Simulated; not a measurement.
# Y, r2SCAN: a self-consistent calculation at fixed positions

Program: an electronic-structure code (development build), plane waves with its own PAW datasets. The cell is a known structure type with other elements put in, at an estimated volume. It was generated, and needn't be a real material.

## Input

Lengths are in Å, energies in eV and positions fractional. Keys for the starting density, mixing and convergence are left out.

```yaml
crystal:
  lattice:
    - [0.0, 2.389984, 2.389984]
    - [2.389984, 0.0, 2.389984]
    - [2.389984, 2.389984, 0.0]
  atoms:
    - { symbol: "Y", position: [0.0, 0.0, 0.0] }
kpoints:
  mp_grid: { grid: [6, 6, 6], shift: [0.0, 0.0, 0.0] }
magnetization:
  spin_polarized: false
scf:
  occupations: { method: fermi_dirac }
  lower_state_search: "off"
hamiltonian:
  pseudopotentials: { kind: paw }
  xc: r2scan
basis:
  ecutwfc: 500
```

## Result

- Free energy: -3859.5259 eV per cell, -3859.5259 eV per atom (its zero depends on the PAW datasets)
- Energy extrapolated to zero smearing: -3859.5069 eV per cell
- Valence electrons: 11
- k-points at the start of the run: 16
- Spin: not polarised

Electrons near each atom are the smooth valence density's integral over a sphere (radii in Å: Y 1.40). The spheres may overlap, only waves up to 11 Å⁻¹ are summed, and the values aren't ionic charges.

| Atom | Electrons |
|---|---|
| Y 1 | 9.01 |

Long-wave Fourier components of the smooth valence density, as its integral over the cell times exp(-iG·r), in electrons:

| h k l | d, Å | Re | Im |
|---|---|---|---|
| 0 0 1 | 2.760 | 4.70 | 0.00 |
| 0 1 0 | 2.760 | 4.70 | 0.00 |
| 1 0 0 | 2.760 | 4.70 | 0.00 |
| 1 1 1 | 2.760 | 4.70 | 0.00 |
| 0 1 1 | 2.390 | 3.90 | 0.00 |
| 1 0 1 | 2.390 | 3.90 | 0.00 |
| 1 1 0 | 2.390 | 3.90 | 0.00 |
| 0 1 -1 | 1.690 | 1.92 | 0.00 |
| 1 0 -1 | 1.690 | 1.92 | 0.00 |
| 1 1 2 | 1.690 | 1.92 | 0.00 |
| 1 2 1 | 1.690 | 1.92 | 0.00 |
| 1 -1 0 | 1.690 | 1.92 | 0.00 |
| 2 1 1 | 1.690 | 1.92 | 0.00 |
| 0 1 2 | 1.441 | 1.03 | 0.00 |

This state isn't known to be the ground state.
